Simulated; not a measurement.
# Sn2As2O6H2, a composed functional: a self-consistent calculation at fixed positions

Program: an electronic-structure code (development build), plane waves with its own PAW datasets. The cell is a known structure type with other elements put in, then strained and with its atoms displaced. It was generated, and needn't be a real material.

## Input

Lengths are in Å, energies in eV and positions fractional. Keys for the starting density, mixing and convergence are left out.

```yaml
crystal:
  lattice:
    - [4.758673, -0.088383, 4.032822]
    - [3.75486, -6.360261, -0.03767]
    - [2.550096, -0.026778, -4.146247]
  atoms:
    - { symbol: Sn, position: [0.748267, 0.252333, 0.82709] }
    - { symbol: Sn, position: [0.023526, 0.745365, 0.575378] }
    - { symbol: As, position: [0.358163, 0.291532, 0.243412] }
    - { symbol: As, position: [0.646386, 0.711158, 0.039558] }
    - { symbol: O, position: [0.598677, 0.153995, 0.163755] }
    - { symbol: O, position: [0.750228, 0.853812, 0.826632] }
    - { symbol: O, position: [0.140096, 0.431879, 0.976258] }
    - { symbol: O, position: [0.583751, 0.561249, 0.895936] }
    - { symbol: O, position: [0.420881, 0.384277, 0.507183] }
    - { symbol: O, position: [0.780079, 0.620714, 0.390986] }
    - { symbol: H, position: [0.249622, 0.153311, 0.347381] }
    - { symbol: H, position: [0.413488, 0.865985, 0.033246] }
kpoints:
  mp_grid: { grid: [4, 3, 4], shift: [0.5, 0.0, 0.0] }
magnetization:
  spin_polarized: false
scf:
  occupations: { method: fermi_dirac }
  lower_state_search: "off"
hamiltonian:
  pseudopotentials: { kind: paw }
  xc: { exchange: slater, correlation: pbe }
basis:
  ecutwfc: 420
```

## Result

- Free energy: -24427.2715 eV per cell, -2035.6060 eV per atom (its zero depends on the PAW datasets)
- Energy extrapolated to zero smearing: -24427.2715 eV per cell
- Valence electrons: 96
- k-points at the start of the run: 24
- Spin: not polarised

Electrons near each atom are the smooth valence density's integral over a sphere (radii in Å: Sn 1.40, As 1.40, O 0.95, H 0.66). The spheres may overlap, only waves up to 11 Å⁻¹ are summed, and the values aren't ionic charges.

| Atom | Electrons |
|---|---|
| Sn 1 | 12.25 |
| Sn 2 | 11.98 |
| As 3 | 17.61 |
| As 4 | 17.22 |
| O 5 | 5.82 |
| O 6 | 5.73 |
| O 7 | 5.99 |
| O 8 | 5.81 |
| O 9 | 5.76 |
| O 10 | 5.79 |
| H 11 | 0.72 |
| H 12 | 0.73 |

Long-wave Fourier components of the smooth valence density, as its integral over the cell times exp(-iG·r), in electrons:

| h k l | d, Å | Re | Im |
|---|---|---|---|
| 0 1 0 | 6.300 | -18.1 | -0.28 |
| 1 1 0 | 5.604 | -12.3 | 19.2 |
| 1 0 0 | 5.472 | -15.0 | 18.7 |
| 0 1 1 | 4.519 | -11.6 | -0.79 |
| 0 0 1 | 4.471 | 13.2 | -0.60 |
| 1 0 -1 | 4.106 | 0.08 | 1.04 |
| 1 1 1 | 3.542 | -1.94 | 1.59 |
| 1 2 0 | 3.521 | 19.9 | -8.22 |
| 1 1 -1 | 3.451 | -9.27 | -32.7 |
| 1 -1 -1 | 3.429 | 7.70 | 33.5 |
| 1 -1 0 | 3.423 | 18.9 | -8.95 |
| 0 2 1 | 3.189 | -7.73 | -0.55 |
| 0 2 0 | 3.150 | -30.7 | 0.47 |
| 0 1 -1 | 3.140 | 8.19 | -3.25 |

This state isn't known to be the ground state.
